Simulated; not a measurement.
# CuCs2F6, PBE0: a self-consistent calculation at fixed positions

Program: an electronic-structure code (development build), plane waves with its own PAW datasets. The cell is a known structure type with other elements put in, at an estimated volume. It was generated, and needn't be a real material.

## Input

Lengths are in Å, energies in eV and positions fractional. Keys for the starting density, mixing and convergence are left out.

```yaml
crystal:
  lattice:
    - [6.307576, 0.0, 0.0]
    - [-3.153788, 5.462524, 0.0]
    - [0.0, 0.0, 5.060935]
  atoms:
    - { symbol: Cu, position: [0.0, 0.0, 0.5] }
    - { symbol: Cs, position: [0.6667, 0.3333, 0.19957] }
    - { symbol: Cs, position: [0.3333, 0.6667, 0.80043] }
    - { symbol: F, position: [0.1497, 0.2995, 0.2862] }
    - { symbol: F, position: [0.7005, 0.8502, 0.2862] }
    - { symbol: F, position: [0.1498, 0.8503, 0.2862] }
    - { symbol: F, position: [0.2995, 0.1497, 0.7138] }
    - { symbol: F, position: [0.8502, 0.7005, 0.7138] }
    - { symbol: F, position: [0.8503, 0.1498, 0.7138] }
kpoints:
  mp_grid: { grid: [2, 2, 3], shift: [0, 0, 0] }
magnetization:
  spin_polarized: false
scf:
  occupations: { method: fermi_dirac }
hamiltonian:
  pseudopotentials: { kind: paw }
  xc: pbe0
basis:
  ecutwfc: 420
```

## Result

The hybrid ran on the mesh above. Its free energy and density were then corrected to a 4×4×4 mesh, by adding the change that a PBE run showed between the two meshes.

- Free energy: -22821.7622 eV per cell, -2535.7514 eV per atom (its zero depends on the PAW datasets)
- Valence electrons: 79
- k-points at the start of the run: 6
- Spin: not polarised

Electrons near each atom are the smooth valence density's integral over a sphere (radii in Å: Cu 1.40, Cs 1.40, F 0.96). The spheres may overlap, only waves up to 11 Å⁻¹ are summed, and the values aren't ionic charges.

| Atom | Electrons |
|---|---|
| Cu 1 | 18.87 |
| Cs 2 | 6.67 |
| Cs 3 | 6.67 |
| F 4 | 6.61 |
| F 5 | 6.61 |
| F 6 | 6.65 |
| F 7 | 6.61 |
| F 8 | 6.61 |
| F 9 | 6.65 |

Long-wave Fourier components of the smooth valence density, as the integral over the cell of the density times exp(-iG·r), in electrons:

| h k l | d, Å | Re | Im |
|---|---|---|---|
| 0 1 0 | 5.463 | 22.3 | 0.00 |
| 1 0 0 | 5.463 | 22.3 | 0.00 |
| 1 -1 0 | 5.463 | 22.2 | 0.00 |
| 0 0 1 | 5.061 | -21.8 | 0.00 |
| 0 1 1 | 3.712 | -18.2 | 0.00 |
| 0 1 -1 | 3.712 | -19.8 | 0.00 |
| 1 0 1 | 3.712 | -19.8 | 0.00 |
| 1 0 -1 | 3.712 | -18.2 | 0.00 |
| 1 -1 1 | 3.712 | -18.4 | 0.00 |
| 1 -1 -1 | 3.712 | -19.6 | 0.00 |
| 1 1 0 | 3.154 | 11.0 | -0.01 |
| 2 -1 0 | 3.154 | 10.9 | 0.01 |
| 1 -2 0 | 3.154 | 10.9 | -0.01 |
| 0 2 0 | 2.731 | -3.60 | 0.00 |

This state isn't known to be the ground state.
